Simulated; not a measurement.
# Lu4Pb2Pd4, PBEsol: a self-consistent calculation at fixed positions

Program: an electronic-structure code (development build), plane waves with its own PAW datasets. The cell is a known structure type with other elements put in, then strained and with its atoms displaced. It was generated, and needn't be a real material.

## Input

Lengths are in Å, energies in eV and positions fractional. Keys for the starting density, mixing and convergence are left out.

```yaml
crystal:
  lattice:
    - [7.678684, -0.12411, 0.027656]
    - [-0.12411, 7.651563, 0.02291]
    - [0.012891, 0.010678, 3.576678]
  atoms:
    - { symbol: Lu, position: [0.179086, 0.665347, 0.513578] }
    - { symbol: Lu, position: [0.344994, 0.173096, 0.530235] }
    - { symbol: Lu, position: [0.810915, 0.334115, 0.506772] }
    - { symbol: Lu, position: [0.651803, 0.822501, 0.471898] }
    - { symbol: Pb, position: [0.994357, 0.979826, 0.975609] }
    - { symbol: Pb, position: [0.506091, 0.493477, 0.997859] }
    - { symbol: Pd, position: [0.364011, 0.873571, 0.018396] }
    - { symbol: Pd, position: [0.136483, 0.394067, 0.987298] }
    - { symbol: Pd, position: [0.616755, 0.120698, 0.013133] }
    - { symbol: Pd, position: [0.855335, 0.612788, 0.967711] }
kpoints:
  mp_grid: { grid: [3, 3, 5], shift: [0.0, 0.5, 0.5] }
magnetization:
  spin_polarized: false
scf:
  occupations: { method: cold, width: 0.0377 }
  lower_state_search: "off"
hamiltonian:
  pseudopotentials: { kind: paw }
  xc: pbesol
basis:
  ecutwfc: 420
```

## Result

- Free energy: -109590.2436 eV per cell, -10959.0244 eV per atom (its zero depends on the PAW datasets)
- Energy extrapolated to zero smearing: -109590.2439 eV per cell
- Valence electrons: 200
- k-points at the start of the run: 23
- Spin: not polarised

Electrons near each atom are the smooth valence density's integral over a sphere (radii in Å: Lu 1.40, Pb 1.40, Pd 1.40). The spheres may overlap, only waves up to 11 Å⁻¹ are summed, and the values aren't ionic charges.

| Atom | Electrons |
|---|---|
| Lu 1 | 22.97 |
| Lu 2 | 22.93 |
| Lu 3 | 22.93 |
| Lu 4 | 22.93 |
| Pb 5 | 12.08 |
| Pb 6 | 12.21 |
| Pd 7 | 17.48 |
| Pd 8 | 17.39 |
| Pd 9 | 17.49 |
| Pd 10 | 17.44 |

Long-wave Fourier components of the smooth valence density, as its integral over the cell times exp(-iG·r), in electrons:

| h k l | d, Å | Re | Im |
|---|---|---|---|
| 1 0 0 | 7.676 | -9.99 | 0.37 |
| 0 1 0 | 7.649 | -4.57 | 2.32 |
| 1 -1 0 | 5.508 | -31.5 | -4.64 |
| 1 1 0 | 5.332 | -25.9 | 1.53 |
| 2 0 0 | 3.838 | -26.9 | -2.32 |
| 0 2 0 | 3.824 | -17.7 | 2.19 |
| 0 0 1 | 3.577 | -4.67 | 5.24 |
| 2 -1 0 | 3.476 | -10.0 | 2.96 |
| 1 -2 0 | 3.468 | 24.2 | -2.43 |
| 2 1 0 | 3.386 | 30.5 | 2.22 |
| 1 2 0 | 3.380 | -8.46 | 1.63 |
| 1 0 1 | 3.251 | 8.31 | 5.37 |
| 0 1 1 | 3.248 | 4.96 | -3.25 |
| 1 0 -1 | 3.233 | -0.47 | -6.39 |

This state isn't known to be the ground state.
